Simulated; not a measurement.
# HoB2Rh3, PBE: a self-consistent calculation at fixed positions

Program: an electronic-structure code (development build), plane waves with its own PAW datasets. The cell is a known structure type with other elements put in, at an estimated volume. It was generated, and needn't be a real material.

## Input

Lengths are in Å, energies in eV and positions fractional. Keys for the starting density, mixing and convergence are left out.

```yaml
crystal:
  lattice:
    - [2.751444, 4.765635, 0.0]
    - [-2.751444, 4.765635, 0.0]
    - [0.0, 0.0, 3.03736]
  atoms:
    - { symbol: Ho, position: [0.0, 0.0, 0.0] }
    - { symbol: B, position: [0.3333, 0.3334, 0.0] }
    - { symbol: B, position: [0.6666, 0.6667, 0.0] }
    - { symbol: Rh, position: [0.5, 0.5, 0.5] }
    - { symbol: Rh, position: [0.5, 0.0, 0.5] }
    - { symbol: Rh, position: [0.0, 0.5, 0.5] }
kpoints:
  mp_grid: { grid: [4, 4, 6], shift: [0.0, 0.0, 0.5] }
magnetization:
  spin_polarized: false
scf:
  occupations: { method: fermi_dirac }
  lower_state_search: "off"
hamiltonian:
  pseudopotentials: { kind: paw }
  xc: pbe
basis:
  ecutwfc: 420
```

## Result

- Free energy: -30841.5450 eV per cell, -5140.2575 eV per atom (its zero depends on the PAW datasets)
- Energy extrapolated to zero smearing: -30841.1769 eV per cell
- Valence electrons: 78
- k-points at the start of the run: 21
- Spin: not polarised

Electrons near each atom are the smooth valence density's integral over a sphere (radii in Å: Ho 1.40, B 1.15, Rh 1.40). The spheres may overlap, only waves up to 11 Å⁻¹ are summed, and the values aren't ionic charges.

| Atom | Electrons |
|---|---|
| Ho 1 | 19.02 |
| B 2 | 3.02 |
| B 3 | 3.02 |
| Rh 4 | 16.61 |
| Rh 5 | 16.62 |
| Rh 6 | 16.62 |

Long-wave Fourier components of the smooth valence density, as its integral over the cell times exp(-iG·r), in electrons:

| h k l | d, Å | Re | Im |
|---|---|---|---|
| 1 0 0 | 4.766 | 1.02 | 0.00 |
| 0 1 0 | 4.766 | 1.02 | 0.00 |
| 1 1 0 | 4.766 | 1.02 | 0.00 |
| 0 0 1 | 3.037 | -16.0 | 0.00 |
| 1 -1 0 | 2.751 | 5.01 | 0.00 |
| 2 1 0 | 2.751 | 5.01 | 0.00 |
| 1 2 0 | 2.751 | 5.01 | 0.00 |
| 1 0 1 | 2.561 | 20.2 | 0.00 |
| 1 0 -1 | 2.561 | 20.2 | 0.00 |
| 0 1 1 | 2.561 | 20.2 | 0.00 |
| 0 1 -1 | 2.561 | 20.2 | 0.00 |
| 1 1 1 | 2.561 | 20.2 | 0.00 |
| 1 1 -1 | 2.561 | 20.2 | 0.00 |
| 2 0 0 | 2.383 | 35.7 | 0.00 |

This state isn't known to be the ground state.
